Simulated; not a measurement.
# WBa2ZnO6, r2SCAN: a self-consistent calculation at fixed positions

Program: an electronic-structure code (development build), plane waves with its own PAW datasets. The cell is strained, with displaced atoms. It was generated, and needn't be a real material.

## Input

Lengths are in Å, energies in eV and positions fractional. Keys for the starting density, mixing and convergence are left out.

```yaml
crystal:
  lattice:
    - [-0.083796, 4.0287, 4.095837]
    - [3.997512, -0.048123, 4.060165]
    - [3.922384, 3.917899, 0.027005]
  atoms:
    - { symbol: W, position: [0.005236, 0.002647, 0.994737] }
    - { symbol: Ba, position: [0.242031, 0.251392, 0.254331] }
    - { symbol: Ba, position: [0.740379, 0.76258, 0.756436] }
    - { symbol: Zn, position: [0.49071, 0.503146, 0.502648] }
    - { symbol: O, position: [0.764726, 0.225095, 0.225581] }
    - { symbol: O, position: [0.22003, 0.770915, 0.227236] }
    - { symbol: O, position: [0.209977, 0.784227, 0.776446] }
    - { symbol: O, position: [0.771727, 0.230724, 0.777953] }
    - { symbol: O, position: [0.216529, 0.236888, 0.783809] }
    - { symbol: O, position: [0.777997, 0.785968, 0.226936] }
kpoints:
  mp_grid: { grid: [4, 4, 4], shift: [0.5, 0.5, 0.5] }
magnetization:
  spin_polarized: false
scf:
  occupations: { method: cold, width: 0.0393 }
  lower_state_search: "off"
hamiltonian:
  pseudopotentials: { kind: paw }
  xc: r2scan
basis:
  ecutwfc: 500
```

## Result

- Free energy: -29072.3174 eV per cell, -2907.2317 eV per atom (its zero depends on the PAW datasets)
- Energy extrapolated to zero smearing: -29072.3174 eV per cell
- Valence electrons: 82
- k-points at the start of the run: 32
- Spin: not polarised

Electrons near each atom are the smooth valence density's integral over a sphere (radii in Å: W 1.40, Ba 1.40, Zn 1.40, O 0.95). The spheres may overlap, only waves up to 11 Å⁻¹ are summed, and the values aren't ionic charges.

| Atom | Electrons |
|---|---|
| W 1 | 15.17 |
| Ba 2 | 7.41 |
| Ba 3 | 7.41 |
| Zn 4 | 11.09 |
| O 5 | 5.87 |
| O 6 | 5.89 |
| O 7 | 5.93 |
| O 8 | 5.88 |
| O 9 | 5.88 |
| O 10 | 5.87 |

Long-wave Fourier components of the smooth valence density, as its integral over the cell times exp(-iG·r), in electrons:

| h k l | d, Å | Re | Im |
|---|---|---|---|
| 1 0 0 | 4.732 | 5.85 | -0.62 |
| 0 1 0 | 4.677 | 5.63 | -0.21 |
| 1 1 1 | 4.601 | 5.45 | -0.45 |
| 0 0 1 | 4.560 | 5.50 | 0.34 |
| 1 1 0 | 4.064 | 19.3 | 1.07 |
| 0 1 1 | 3.999 | 19.3 | -0.35 |
| 1 0 1 | 3.995 | 19.2 | 0.67 |
| 1 -1 0 | 2.884 | 13.4 | 0.77 |
| 2 1 1 | 2.871 | 13.5 | 1.96 |
| 1 0 -1 | 2.853 | 13.3 | -0.05 |
| 1 2 1 | 2.848 | 13.3 | 0.60 |
| 0 1 -1 | 2.827 | 12.9 | -0.40 |
| 1 1 2 | 2.772 | 12.7 | -1.44 |
| 2 1 0 | 2.464 | -3.28 | -0.84 |

This state isn't known to be the ground state.
